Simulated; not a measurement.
# CrF6Nb, a composed functional: a self-consistent calculation at fixed positions

Program: an electronic-structure code (development build), plane waves with its own PAW datasets. The cell is a known structure type with other elements put in, at an estimated volume. It was generated, and needn't be a real material.

## Input

Lengths are in Å, energies in eV and positions fractional. Keys for the starting density, mixing and convergence are left out.

```yaml
crystal:
  lattice:
    - [3.584711, 2.069635, 2.479739]
    - [-3.584711, 2.069635, 2.479739]
    - [0.0, -4.13927, 2.479739]
  atoms:
    - { symbol: Cr, position: [0.0, 0.0, 0.0] }
    - { symbol: F, position: [0.208, 0.5809, 0.3068] }
    - { symbol: F, position: [0.3068, 0.208, 0.5809] }
    - { symbol: F, position: [0.5809, 0.3068, 0.208] }
    - { symbol: F, position: [0.792, 0.4191, 0.6932] }
    - { symbol: F, position: [0.6932, 0.792, 0.4191] }
    - { symbol: F, position: [0.4191, 0.6932, 0.792] }
    - { symbol: Nb, position: [0.5, 0.5, 0.5] }
kpoints:
  mp_grid: { grid: [4, 4, 4], shift: [0.0, 0.0, 0.0] }
magnetization:
  spin_polarized: false
scf:
  occupations: { method: gaussian, width: 0.0133 }
  lower_state_search: "off"
hamiltonian:
  pseudopotentials: { kind: paw }
  xc: { exchange: r2scan, correlation: pbe }
basis:
  ecutwfc: 500
```

## Result

- Free energy: -12798.8757 eV per cell, -1599.8595 eV per atom (its zero depends on the PAW datasets)
- Energy extrapolated to zero smearing: -12798.8739 eV per cell
- Valence electrons: 69
- k-points at the start of the run: 14
- Spin: not polarised

Electrons near each atom are the smooth valence density's integral over a sphere (radii in Å: Cr 1.40, F 0.96, Nb 1.40). The spheres may overlap, only waves up to 11 Å⁻¹ are summed, and the values aren't ionic charges.

| Atom | Electrons |
|---|---|
| Cr 1 | 12.57 |
| F 2 | 6.95 |
| F 3 | 6.95 |
| F 4 | 6.95 |
| F 5 | 6.95 |
| F 6 | 6.95 |
| F 7 | 6.95 |
| Nb 8 | 15.73 |

Long-wave Fourier components of the smooth valence density, as the integral over the cell of the density times exp(-iG·r), in electrons:

| h k l | d, Å | Re | Im |
|---|---|---|---|
| 0 1 0 | 4.767 | -10.2 | 0.00 |
| 1 0 0 | 4.767 | -10.2 | 0.00 |
| 0 0 1 | 4.767 | -10.2 | 0.00 |
| 0 1 -1 | 3.585 | 17.8 | 0.00 |
| 1 -1 0 | 3.585 | 17.8 | 0.00 |
| 1 0 -1 | 3.585 | 17.8 | 0.00 |
| 1 1 0 | 3.191 | 16.9 | 0.00 |
| 0 1 1 | 3.191 | 16.9 | 0.00 |
| 1 0 1 | 3.191 | 16.9 | 0.00 |
| 1 1 -1 | 2.865 | -2.56 | 0.00 |
| 1 -1 1 | 2.865 | -2.56 | 0.00 |
| 1 -1 -1 | 2.865 | -2.56 | 0.00 |
| 1 1 1 | 2.480 | 27.1 | 0.00 |
| 0 2 0 | 2.383 | 2.84 | 0.00 |

This state isn't known to be the ground state. Spin polarisation was switched off, and a magnetic state may lie much lower.
